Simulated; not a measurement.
# Mo2O8Rb, PBEsol: a self-consistent calculation at fixed positions

Program: an electronic-structure code (development build), plane waves with its own PAW datasets. The cell is a crystal's, with a point defect. It was generated, and needn't be a real material.

## Input

Lengths are in Å, energies in eV and positions fractional. Keys for the starting density, mixing and convergence are left out.

```yaml
crystal:
  lattice:
    - [5.831618, -0.062125, 0.01426]
    - [-2.969611, 4.899526, -0.009676]
    - [0.018688, -0.003852, 8.021116]
  atoms:
    - { symbol: Mo, position: [0.335509, 0.678757, 0.236876] }
    - { symbol: Mo, position: [0.674875, 0.332641, 0.752031] }
    - { symbol: O, position: [0.361564, 0.709707, 0.484776] }
    - { symbol: O, position: [0.669836, 0.341994, 0.512881] }
    - { symbol: Rb, position: [0.007165, 0.999935, 0.498762] }
    - { symbol: O, position: [0.166575, 0.329764, 0.184791] }
    - { symbol: O, position: [0.677879, 0.824205, 0.167899] }
    - { symbol: O, position: [0.139406, 0.8448, 0.165796] }
    - { symbol: O, position: [0.300307, 0.159601, 0.828572] }
    - { symbol: O, position: [0.833293, 0.689929, 0.810287] }
    - { symbol: O, position: [0.834923, 0.148733, 0.830204] }
kpoints:
  mp_grid: { grid: [4, 4, 3], shift: [0.5, 0.5, 0.0] }
magnetization:
  spin_polarized: false
scf:
  occupations: { method: cold, width: 0.025 }
  lower_state_search: "off"
hamiltonian:
  pseudopotentials: { kind: paw }
  xc: pbesol
basis:
  ecutwfc: 420
```

## Result

- Free energy: -17489.2198 eV per cell, -1589.9291 eV per atom (its zero depends on the PAW datasets)
- Energy extrapolated to zero smearing: -17489.2198 eV per cell
- Valence electrons: 85
- k-points at the start of the run: 24
- Spin: not polarised

Electrons near each atom are the smooth valence density's integral over a sphere (radii in Å: Mo 1.40, O 0.95, Rb 1.40). The spheres may overlap, only waves up to 11 Å⁻¹ are summed, and the values aren't ionic charges.

| Atom | Electrons |
|---|---|
| Mo 1 | 13.66 |
| Mo 2 | 13.42 |
| O 3 | 5.41 |
| O 4 | 5.45 |
| Rb 5 | 7.45 |
| O 6 | 5.58 |
| O 7 | 5.52 |
| O 8 | 5.41 |
| O 9 | 5.37 |
| O 10 | 5.51 |
| O 11 | 5.47 |

Long-wave Fourier components of the smooth valence density, as its integral over the cell times exp(-iG·r), in electrons:

| h k l | d, Å | Re | Im |
|---|---|---|---|
| 0 0 1 | 8.021 | -2.35 | 0.09 |
| 1 -1 0 | 5.051 | -1.56 | -0.39 |
| 1 0 0 | 4.955 | -2.30 | 0.91 |
| 0 1 0 | 4.868 | -0.69 | 1.75 |
| 1 -1 1 | 4.283 | 26.5 | 1.61 |
| 1 -1 -1 | 4.265 | -20.8 | 1.18 |
| 1 0 1 | 4.222 | -22.3 | -0.27 |
| 1 0 -1 | 4.209 | 27.6 | -1.55 |
| 0 1 -1 | 4.163 | -22.8 | -0.09 |
| 0 1 1 | 4.160 | 26.1 | 0.61 |
| 0 0 2 | 4.011 | -20.8 | -1.59 |
| 1 -1 2 | 3.148 | 7.08 | -0.22 |
| 1 -1 -2 | 3.134 | -0.55 | -0.85 |
| 1 0 2 | 3.123 | -1.84 | 0.01 |

This state isn't known to be the ground state.
